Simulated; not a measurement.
# O10V4Li2, a composed functional: a self-consistent calculation at fixed positions

Program: an electronic-structure code (development build), plane waves with its own PAW datasets. The cell matches entry 1529744 of the Crystallography Open Database, at 1.000 times its volume per atom.

## Input

Lengths are in Å, energies in eV and positions fractional. Keys for the starting density, mixing and convergence are left out.

```yaml
crystal:
  lattice:
    - [-11.2423, 0.0, 0.0]
    - [0.0, -4.9527, 1.8009]
    - [0.0, 4.9527, 1.8009]
  atoms:
    - { symbol: O, position: [0.8731, 0.9536, 0.0464] }
    - { symbol: O, position: [0.1269, 0.0464, 0.9536] }
    - { symbol: O, position: [0.3731, 0.0464, 0.9536] }
    - { symbol: O, position: [0.6269, 0.9536, 0.0464] }
    - { symbol: V, position: [0.599, 0.794, 0.206] }
    - { symbol: V, position: [0.401, 0.206, 0.794] }
    - { symbol: V, position: [0.099, 0.206, 0.794] }
    - { symbol: V, position: [0.901, 0.794, 0.206] }
    - { symbol: O, position: [0.9271, 0.2374, 0.7626] }
    - { symbol: O, position: [0.0729, 0.7626, 0.2374] }
    - { symbol: O, position: [0.4271, 0.7626, 0.2374] }
    - { symbol: O, position: [0.5729, 0.2374, 0.7626] }
    - { symbol: Li, position: [0.25, 0.891, 0.109] }
    - { symbol: Li, position: [0.75, 0.109, 0.891] }
    - { symbol: O, position: [0.75, 0.7145, 0.2855] }
    - { symbol: O, position: [0.25, 0.2855, 0.7145] }
kpoints:
  mp_grid: { grid: [2, 5, 5], shift: [0.0, 0.5, 0.5] }
magnetization:
  spin_polarized: false
scf:
  occupations: { method: fermi_dirac }
  lower_state_search: "off"
hamiltonian:
  pseudopotentials: { kind: paw }
  xc: { exchange: { pbe: 0.52, rpbe: 0.48 }, correlation: lyp }
basis:
  ecutwfc: 420
```

## Result

- Free energy: -17776.1651 eV per cell, -1111.0103 eV per atom (its zero depends on the PAW datasets)
- Energy extrapolated to zero smearing: -17776.0894 eV per cell
- Valence electrons: 118
- k-points at the start of the run: 18
- Spin: not polarised

Electrons near each atom are the smooth valence density's integral over a sphere (radii in Å: O 0.95, V 1.40, Li 1.40). The spheres may overlap, only waves up to 11 Å⁻¹ are summed, and the values aren't ionic charges.

| Atom | Electrons |
|---|---|
| O 1 | 5.71 |
| O 2 | 5.71 |
| O 3 | 5.71 |
| O 4 | 5.71 |
| V 5 | 14.07 |
| V 6 | 14.07 |
| V 7 | 14.07 |
| V 8 | 14.07 |
| O 9 | 5.79 |
| O 10 | 5.79 |
| O 11 | 5.79 |
| O 12 | 5.79 |
| Li 13 | 3.11 |
| Li 14 | 3.11 |
| O 15 | 5.75 |
| O 16 | 5.75 |

Long-wave Fourier components of the smooth valence density, as its integral over the cell times exp(-iG·r), in electrons:

| h k l | d, Å | Re | Im |
|---|---|---|---|
| 2 0 0 | 5.621 | 11.0 | 0.00 |
| 0 1 -1 | 4.953 | -48.1 | 0.00 |
| 1 1 -1 | 4.532 | -10.4 | 0.00 |
| 1 -1 1 | 4.532 | 10.4 | 0.00 |
| 2 1 -1 | 3.716 | -14.3 | 0.00 |
| 2 -1 1 | 3.716 | -14.3 | 0.00 |
| 0 0 1 | 3.385 | 30.5 | 0.00 |
| 0 1 0 | 3.385 | 30.5 | 0.00 |
| 1 0 1 | 3.241 | 21.6 | 0.00 |
| 1 0 -1 | 3.241 | -21.6 | 0.00 |
| 1 1 0 | 3.241 | -21.6 | 0.00 |
| 1 -1 0 | 3.241 | 21.6 | 0.00 |
| 3 1 -1 | 2.988 | -28.0 | 0.00 |
| 3 -1 1 | 2.988 | 28.0 | 0.00 |

This state isn't known to be the ground state.
